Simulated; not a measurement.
# N2Er6In2, PBE: a self-consistent calculation at fixed positions

Program: an electronic-structure code (development build), plane waves with its own PAW datasets. The cell is disordered. It was generated, and needn't be a real material.

## Input

Lengths are in Å, energies in eV and positions fractional. Keys for the starting density, mixing and convergence are left out.

```yaml
crystal:
  lattice:
    - [6.017664, 0.442125, 0.546487]
    - [-1.544001, 5.833526, 0.572962]
    - [0.954456, -2.12992, 6.152795]
  atoms:
    - { symbol: "N", position: [0.800789, 0.747844, 0.961285] }
    - { symbol: "N", position: [0.40743, 0.493852, 0.429189] }
    - { symbol: Er, position: [0.053048, 0.441908, 0.808853] }
    - { symbol: Er, position: [0.239113, 0.894881, 0.071504] }
    - { symbol: Er, position: [0.622202, 0.286457, 0.587647] }
    - { symbol: Er, position: [0.169801, 0.940043, 0.608526] }
    - { symbol: Er, position: [0.625273, 0.810379, 0.676376] }
    - { symbol: Er, position: [0.716881, 0.160273, 0.09455] }
    - { symbol: In, position: [0.086059, 0.276293, 0.367603] }
    - { symbol: In, position: [0.856602, 0.632354, 0.263955] }
kpoints:
  mp_grid: { grid: [3, 3, 3], shift: [0.0, 0.5, 0.0] }
magnetization:
  spin_polarized: false
scf:
  occupations: { method: fermi_dirac }
  lower_state_search: "off"
hamiltonian:
  pseudopotentials: { kind: paw }
  xc: pbe
basis:
  ecutwfc: 420
```

## Result

- Free energy: -84477.4694 eV per cell, -8447.7469 eV per atom (its zero depends on the PAW datasets)
- Energy extrapolated to zero smearing: -84476.0196 eV per cell
- Valence electrons: 168
- k-points at the start of the run: 14
- Spin: not polarised

Electrons near each atom are the smooth valence density's integral over a sphere (radii in Å: N 1.02, Er 1.40, In 1.40). The spheres may overlap, only waves up to 11 Å⁻¹ are summed, and the values aren't ionic charges.

| Atom | Electrons |
|---|---|
| N 1 | 4.58 |
| N 2 | 4.57 |
| Er 3 | 20.23 |
| Er 4 | 20.22 |
| Er 5 | 20.19 |
| Er 6 | 20.13 |
| Er 7 | 20.24 |
| Er 8 | 20.18 |
| In 9 | 11.79 |
| In 10 | 11.68 |

Long-wave Fourier components of the smooth valence density, as its integral over the cell times exp(-iG·r), in electrons:

| h k l | d, Å | Re | Im |
|---|---|---|---|
| 0 0 1 | 6.264 | -7.95 | 18.5 |
| 1 0 0 | 5.881 | 11.4 | 8.37 |
| 0 1 0 | 5.805 | 14.4 | -3.50 |
| 0 1 -1 | 4.859 | 16.8 | 10.8 |
| 1 0 1 | 4.699 | 13.9 | -5.01 |
| 1 -1 0 | 4.424 | -26.9 | -13.3 |
| 1 -1 1 | 4.277 | -36.8 | 5.50 |
| 1 0 -1 | 3.968 | 10.4 | 6.41 |
| 1 1 0 | 3.890 | 2.32 | -13.7 |
| 0 1 1 | 3.836 | -0.94 | 4.15 |
| 1 1 -1 | 3.373 | -7.30 | 18.8 |
| 1 1 1 | 3.240 | 1.17 | -8.56 |
| 1 -1 -1 | 3.187 | -13.7 | 6.75 |
| 0 0 2 | 3.132 | 1.64 | -41.8 |

This state isn't known to be the ground state.
